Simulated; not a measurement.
# TlNb, r2SCAN: a self-consistent calculation at fixed positions

Program: an electronic-structure code (development build), plane waves with its own PAW datasets. The cell is a known structure type with other elements put in, then strained and with its atoms displaced. It was generated, and needn't be a real material.

## Input

Lengths are in Å, energies in eV and positions fractional. Keys for the starting density, mixing and convergence are left out.

```yaml
crystal:
  lattice:
    - [3.538641, 0.018935, -0.052336]
    - [0.018935, 3.595628, -0.047103]
    - [-0.052336, -0.047103, 3.586576]
  atoms:
    - { symbol: Tl, position: [0.985454, 0.000475, 0.995526] }
    - { symbol: Nb, position: [0.457884, 0.525457, 0.479603] }
kpoints:
  mp_grid: { grid: [5, 5, 5], shift: [0.5, 0.5, 0.0] }
magnetization:
  spin_polarized: false
scf:
  occupations: { method: fermi_dirac }
  lower_state_search: "off"
hamiltonian:
  pseudopotentials: { kind: paw }
  xc: r2scan
basis:
  ecutwfc: 500
```

## Result

- Free energy: -16020.8226 eV per cell, -8010.4113 eV per atom (its zero depends on the PAW datasets)
- Energy extrapolated to zero smearing: -16020.7805 eV per cell
- Valence electrons: 26
- k-points at the start of the run: 63
- Spin: not polarised

Electrons near each atom are the smooth valence density's integral over a sphere (radii in Å: Tl 1.40, Nb 1.40). The spheres may overlap, only waves up to 11 Å⁻¹ are summed, and the values aren't ionic charges.

| Atom | Electrons |
|---|---|
| Tl 1 | 11.43 |
| Nb 2 | 11.03 |

Long-wave Fourier components of the smooth valence density, as its integral over the cell times exp(-iG·r), in electrons:

| h k l | d, Å | Re | Im |
|---|---|---|---|
| 0 1 0 | 3.595 | 0.29 | 1.26 |
| 0 0 1 | 3.584 | 0.27 | -0.80 |
| 1 0 0 | 3.537 | 0.44 | -1.34 |
| 0 1 -1 | 2.572 | 11.0 | -1.75 |
| 1 0 -1 | 2.555 | 11.1 | 1.11 |
| 1 1 0 | 2.534 | 11.0 | 1.06 |
| 1 -1 0 | 2.509 | 10.3 | 2.71 |
| 0 1 1 | 2.506 | 10.8 | -0.03 |
| 1 0 1 | 2.482 | 10.2 | 2.64 |
| 1 1 -1 | 2.108 | 0.11 | 0.35 |
| 1 -1 -1 | 2.058 | 0.27 | -0.87 |
| 1 -1 1 | 2.053 | 0.65 | -1.55 |
| 1 1 1 | 2.032 | 0.17 | -0.43 |
| 0 2 0 | 1.797 | 6.01 | -1.00 |

This state isn't known to be the ground state.
